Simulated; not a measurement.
# NbCrF6, r2SCAN +U: a self-consistent calculation at fixed positions

Program: an electronic-structure code (development build), plane waves with its own PAW datasets. The cell is strained, with displaced atoms. It was generated, and needn't be a real material.

## Input

Lengths are in Å, energies in eV and positions fractional. Keys for the starting density, mixing and convergence are left out.

```yaml
crystal:
  lattice:
    - [-0.036796, 5.480463, -0.026292]
    - [5.520032, -0.036796, -0.007423]
    - [2.747281, 2.741891, -4.256375]
  atoms:
    - { symbol: Nb, position: [0.984991, 0.980844, 0.027916] }
    - { symbol: Cr, position: [0.501731, 0.491114, 0.988419] }
    - { symbol: F, position: [0.254748, 0.235604, 0.005528] }
    - { symbol: F, position: [0.246926, 0.776192, 0.995301] }
    - { symbol: F, position: [0.740657, 0.742955, 0.994282] }
    - { symbol: F, position: [0.757091, 0.264583, 0.98059] }
    - { symbol: F, position: [0.200475, 0.184883, 0.591737] }
    - { symbol: F, position: [0.781171, 0.795879, 0.423425] }
kpoints:
  mp_grid: { grid: [4, 4, 4], shift: [0.0, 0.0, 0.0] }
magnetization:
  spin_polarized: false
scf:
  occupations: { method: tetrahedron }
  lower_state_search: "off"
hamiltonian:
  pseudopotentials: { kind: paw }
  xc: r2scan
  hubbard:
    projectors: atomic
    sites:
      - { species: Cr, l: d, u_eff: 4.6 }
      - { species: Nb, l: d, u_eff: 3.17 }
basis:
  ecutwfc: 500
```

## Result

- Free energy: -12800.1359 eV per cell, -1600.0170 eV per atom (its zero depends on the PAW datasets)
- Valence electrons: 69
- k-points at the start of the run: 36
- Spin: not polarised

Electrons near each atom are the smooth valence density's integral over a sphere (radii in Å: Nb 1.40, Cr 1.40, F 0.96). The spheres may overlap, only waves up to 11 Å⁻¹ are summed, and the values aren't ionic charges.

| Atom | Electrons |
|---|---|
| Nb 1 | 13.07 |
| Cr 2 | 13.63 |
| F 3 | 6.85 |
| F 4 | 6.85 |
| F 5 | 6.82 |
| F 6 | 6.82 |
| F 7 | 6.81 |
| F 8 | 6.94 |

Eigenvalues of the Hubbard occupation matrices (for one spin):

- Nb 1 4d: 0.38 0.40 0.47 0.55 0.61
- Cr 2 3d: 0.12 0.19 0.27 0.98 0.99

Long-wave Fourier components of the smooth valence density, as its integral over the cell times exp(-iG·r), in electrons:

| h k l | d, Å | Re | Im |
|---|---|---|---|
| 0 1 1 | 4.632 | 1.12 | -1.91 |
| 1 0 1 | 4.622 | 0.10 | -1.30 |
| 0 1 0 | 4.620 | 2.93 | 0.58 |
| 1 0 0 | 4.582 | 0.85 | 1.11 |
| 0 0 1 | 4.239 | 33.9 | 0.80 |
| 1 -1 0 | 3.915 | 31.2 | -3.04 |
| 1 1 1 | 3.863 | 30.8 | 0.62 |
| 1 -1 1 | 2.883 | 6.80 | -3.40 |
| 1 -1 -1 | 2.869 | 5.64 | -1.78 |
| 1 1 2 | 2.868 | 5.62 | -0.12 |
| 1 1 0 | 2.843 | 6.36 | -1.66 |
| 0 2 1 | 2.760 | 4.39 | 3.26 |
| 2 0 1 | 2.740 | 4.42 | 0.38 |
| 1 0 2 | 2.522 | -11.7 | -2.39 |

A later search on this cell and these settings reached a state 1.3 meV per atom lower, so the state above isn't the ground state.
